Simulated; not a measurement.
# Li8Be4Si4O15, a composed functional: a self-consistent calculation at fixed positions

Program: an electronic-structure code (development build), plane waves with its own PAW datasets. The cell is a crystal's, with a point defect. It was generated, and needn't be a real material.

## Input

Lengths are in Å, energies in eV and positions fractional. Keys for the starting density, mixing and convergence are left out.

```yaml
crystal:
  lattice:
    - [9.346768, 0.023518, -0.092607]
    - [0.012437, 4.904319, 0.004707]
    - [-0.095909, 0.005741, 6.153266]
  atoms:
    - { symbol: Li, position: [0.9919, 0.141777, 0.56815] }
    - { symbol: Li, position: [0.500355, 0.159928, 0.559551] }
    - { symbol: Li, position: [0.243194, 0.830852, 0.055235] }
    - { symbol: Li, position: [0.764677, 0.834675, 0.053944] }
    - { symbol: Li, position: [0.2557, 0.316143, 0.735298] }
    - { symbol: Li, position: [0.770341, 0.296415, 0.732126] }
    - { symbol: Li, position: [0.995195, 0.675652, 0.226309] }
    - { symbol: Li, position: [0.485978, 0.675273, 0.24113] }
    - { symbol: Be, position: [0.274882, 0.360359, 0.243629] }
    - { symbol: Be, position: [0.753683, 0.335939, 0.245083] }
    - { symbol: Be, position: [0.000373, 0.678361, 0.737649] }
    - { symbol: Be, position: [0.519486, 0.667316, 0.73813] }
    - { symbol: Si, position: [0.008421, 0.155355, 0.981249] }
    - { symbol: Si, position: [0.502796, 0.199033, 0.010237] }
    - { symbol: Si, position: [0.247125, 0.813804, 0.507365] }
    - { symbol: Si, position: [0.749722, 0.806896, 0.495934] }
    - { symbol: O, position: [0.174868, 0.163007, 0.058669] }
    - { symbol: O, position: [0.659066, 0.166682, 0.046884] }
    - { symbol: O, position: [0.428054, 0.836213, 0.573693] }
    - { symbol: O, position: [0.938029, 0.847867, 0.576711] }
    - { symbol: O, position: [0.207224, 0.149952, 0.486091] }
    - { symbol: O, position: [0.466362, 0.862646, 0.975667] }
    - { symbol: O, position: [0.968906, 0.851802, 0.957098] }
    - { symbol: O, position: [0.218038, 0.630127, 0.237073] }
    - { symbol: O, position: [0.700696, 0.616318, 0.217506] }
    - { symbol: O, position: [0.472419, 0.352451, 0.752512] }
    - { symbol: O, position: [0.946512, 0.353887, 0.736359] }
    - { symbol: O, position: [0.435378, 0.354035, 0.20588] }
    - { symbol: O, position: [0.914781, 0.360085, 0.211838] }
    - { symbol: O, position: [0.178885, 0.670577, 0.711568] }
    - { symbol: O, position: [0.677894, 0.644311, 0.698019] }
kpoints:
  mp_grid: { grid: [2, 4, 3], shift: [0.5, 0.5, 0.5] }
magnetization:
  spin_polarized: false
scf:
  occupations: { method: fermi_dirac }
  lower_state_search: "off"
hamiltonian:
  pseudopotentials: { kind: paw }
  xc: { exchange: r2scan, correlation: pbe }
basis:
  ecutwfc: 500
```

## Result

- Free energy: -13132.6946 eV per cell, -423.6353 eV per atom (its zero depends on the PAW datasets)
- Energy extrapolated to zero smearing: -13132.6946 eV per cell
- Valence electrons: 138
- k-points at the start of the run: 12
- Spin: not polarised

Electrons near each atom are the smooth valence density's integral over a sphere (radii in Å: Li 1.40, Be 1.31, Si 1.40, O 0.95). The spheres may overlap, only waves up to 11 Å⁻¹ are summed, and the values aren't ionic charges.

| Atom | Electrons |
|---|---|
| Li 1 | 6.25 |
| Li 2 | 5.06 |
| Li 3 | 5.34 |
| Li 4 | 4.55 |
| Li 5 | 3.90 |
| Li 6 | 4.03 |
| Li 7 | 4.00 |
| Li 8 | 4.39 |
| Be 9 | 4.94 |
| Be 10 | 4.61 |
| Be 11 | 5.34 |
| Be 12 | 4.96 |
| Si 13 | 6.10 |
| Si 14 | 7.58 |
| Si 15 | 5.97 |
| Si 16 | 4.60 |
| O 17 | 5.94 |
| O 18 | 6.07 |
| O 19 | 5.94 |
| O 20 | 6.00 |
| O 21 | 5.85 |
| O 22 | 5.87 |
| O 23 | 6.03 |
| O 24 | 5.96 |
| O 25 | 5.88 |
| O 26 | 5.95 |
| O 27 | 5.91 |
| O 28 | 6.07 |
| O 29 | 5.82 |
| O 30 | 5.96 |
| O 31 | 5.97 |

Long-wave Fourier components of the smooth valence density, as its integral over the cell times exp(-iG·r), in electrons:

| h k l | d, Å | Re | Im |
|---|---|---|---|
| 1 0 0 | 9.344 | 0.32 | -4.82 |
| 0 0 1 | 6.152 | 6.92 | 3.88 |
| 1 0 -1 | 5.200 | -1.45 | 3.15 |
| 1 0 1 | 5.079 | -3.92 | 7.12 |
| 0 1 0 | 4.904 | -2.91 | 3.74 |
| 2 0 0 | 4.672 | 6.69 | 1.78 |
| 1 1 0 | 4.352 | 0.80 | -4.35 |
| 1 -1 0 | 4.333 | 4.26 | -5.08 |
| 0 1 1 | 3.839 | -0.12 | -0.70 |
| 0 1 -1 | 3.831 | 4.05 | -10.2 |
| 2 0 -1 | 3.767 | 4.91 | -16.2 |
| 2 0 1 | 3.676 | 1.77 | 5.43 |
| 1 1 -1 | 3.570 | 2.95 | 3.68 |
| 1 -1 -1 | 3.566 | -4.83 | -0.05 |

This state isn't known to be the ground state.
